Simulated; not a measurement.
# Si2LuPt2, PBE: a self-consistent calculation at fixed positions

Program: an electronic-structure code (development build), plane waves with its own PAW datasets. The cell is strained, with displaced atoms. It was generated, and needn't be a real material.

## Input

Lengths are in Å, energies in eV and positions fractional. Keys for the starting density, mixing and convergence are left out.

```yaml
crystal:
  lattice:
    - [0.000938, 4.073047, 0.009565]
    - [4.10563, 0.000938, -0.029995]
    - [2.089682, 2.025386, -4.949933]
  atoms:
    - { symbol: Si, position: [0.364949, 0.340278, 0.284903] }
    - { symbol: Si, position: [0.626848, 0.625623, 0.745245] }
    - { symbol: Lu, position: [0.966409, 0.015909, 0.019322] }
    - { symbol: Pt, position: [0.774431, 0.25575, 0.493114] }
    - { symbol: Pt, position: [0.244698, 0.740385, 0.494084] }
kpoints:
  mp_grid: { grid: [5, 5, 4], shift: [0.0, 0.5, 0.0] }
magnetization:
  spin_polarized: false
scf:
  occupations: { method: fermi_dirac }
  lower_state_search: "off"
hamiltonian:
  pseudopotentials: { kind: paw }
  xc: pbe
basis:
  ecutwfc: 420
```

## Result

- Free energy: -41053.8403 eV per cell, -8210.7681 eV per atom (its zero depends on the PAW datasets)
- Energy extrapolated to zero smearing: -41053.8007 eV per cell
- Valence electrons: 69
- k-points at the start of the run: 51
- Spin: not polarised

Electrons near each atom are the smooth valence density's integral over a sphere (radii in Å: Si 1.40, Lu 1.40, Pt 1.40). The spheres may overlap, only waves up to 11 Å⁻¹ are summed, and the values aren't ionic charges.

| Atom | Electrons |
|---|---|
| Si 1 | 4.37 |
| Si 2 | 3.92 |
| Lu 3 | 22.82 |
| Pt 4 | 17.52 |
| Pt 5 | 17.51 |

Long-wave Fourier components of the smooth valence density, as its integral over the cell times exp(-iG·r), in electrons:

| h k l | d, Å | Re | Im |
|---|---|---|---|
| 0 0 1 | 4.939 | -9.03 | -3.73 |
| 0 1 1 | 3.811 | 17.5 | -4.25 |
| 1 0 0 | 3.772 | 18.8 | 3.85 |
| 0 1 0 | 3.771 | 15.7 | -2.20 |
| 1 0 1 | 3.759 | 14.5 | 1.95 |
| 1 1 1 | 2.892 | -2.16 | 0.08 |
| 1 -1 0 | 2.891 | -3.11 | 6.50 |
| 0 1 2 | 2.587 | 14.9 | -5.41 |
| 1 0 -1 | 2.567 | 13.9 | 5.38 |
| 1 0 2 | 2.555 | 18.0 | -0.62 |
| 0 1 -1 | 2.550 | 17.3 | 0.52 |
| 1 -1 -1 | 2.510 | 31.5 | 4.37 |
| 1 1 2 | 2.503 | 32.6 | -1.44 |
| 1 1 0 | 2.488 | 32.4 | 0.81 |

This state isn't known to be the ground state.
